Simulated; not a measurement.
# Cl6Se2Pd, r2SCAN with spin-orbit coupling: a self-consistent calculation at fixed positions

Program: an electronic-structure code (development build), plane waves with its own PAW datasets. The cell is a known structure type with other elements put in, then strained and with its atoms displaced. It was generated, and needn't be a real material.

## Input

Lengths are in Å, energies in eV and positions fractional. Keys for the starting density, mixing and convergence are left out.

```yaml
crystal:
  lattice:
    - [4.5405, -0.016018, -0.025778]
    - [-0.585893, 7.011965, 0.021338]
    - [-1.244224, -2.139571, 8.047739]
  atoms:
    - { symbol: Cl, position: [0.252309, 0.196746, 0.450813] }
    - { symbol: Cl, position: [0.74488, 0.82206, 0.557096] }
    - { symbol: Se, position: [0.292247, 0.230144, 0.211137] }
    - { symbol: Se, position: [0.69924, 0.766562, 0.795974] }
    - { symbol: Cl, position: [0.294396, 0.151896, 0.828502] }
    - { symbol: Cl, position: [0.697052, 0.864493, 0.168863] }
    - { symbol: Pd, position: [0.972812, 0.003409, 0.995029] }
    - { symbol: Cl, position: [0.078325, 0.492686, 0.223205] }
    - { symbol: Cl, position: [0.906888, 0.497678, 0.772212] }
kpoints:
  mp_grid: { grid: [4, 3, 3], shift: [0.0, 0.5, 0.0] }
magnetization:
  noncollinear: true
  spin_orbit: true
scf:
  occupations: { method: fermi_dirac }
hamiltonian:
  pseudopotentials: { kind: paw_fr }
  xc: r2scan
basis:
  ecutwfc: 500
```

## Result

- Free energy: -24430.7985 eV per cell, -2714.5332 eV per atom (its zero depends on the PAW datasets)
- Energy extrapolated to zero smearing: -24430.7984 eV per cell
- Valence electrons: 92
- k-points at the start of the run: 19
- Spin: spinor wavefunctions, with every site's spin moment under 0.01 μB

Electrons near each atom are the smooth valence density's integral over a sphere (radii in Å: Cl 1.28, Se 1.40, Pd 1.40). The spheres may overlap, only waves up to 11 Å⁻¹ are summed, and the values aren't ionic charges.

| Atom | Electrons |
|---|---|
| Cl 1 | 6.23 |
| Cl 2 | 6.19 |
| Se 3 | 15.27 |
| Se 4 | 15.31 |
| Cl 5 | 6.14 |
| Cl 6 | 6.17 |
| Pd 7 | 17.55 |
| Cl 8 | 6.21 |
| Cl 9 | 6.18 |

Long-wave Fourier components of the smooth valence density, as its integral over the cell times exp(-iG·r), in electrons:

| h k l | d, Å | Re | Im |
|---|---|---|---|
| 0 0 1 | 8.046 | 20.7 | 0.74 |
| 0 1 0 | 6.778 | 19.7 | -1.34 |
| 0 1 -1 | 5.992 | 36.8 | 0.31 |
| 0 1 1 | 4.634 | -7.94 | 0.49 |
| 1 0 0 | 4.451 | 12.1 | 2.57 |
| 1 0 -1 | 4.228 | 35.4 | 3.16 |
| 0 0 2 | 4.023 | -14.1 | 1.12 |
| 1 -1 0 | 3.961 | 41.9 | 3.85 |
| 0 1 -2 | 3.927 | 20.6 | 0.11 |
| 1 0 1 | 3.629 | -10.7 | 2.56 |
| 1 1 -1 | 3.607 | -0.54 | 0.65 |
| 1 -1 -1 | 3.567 | 12.0 | 1.80 |
| 1 -1 1 | 3.539 | 12.8 | 3.37 |
| 1 1 0 | 3.519 | -32.8 | 1.14 |

This state isn't known to be the ground state.
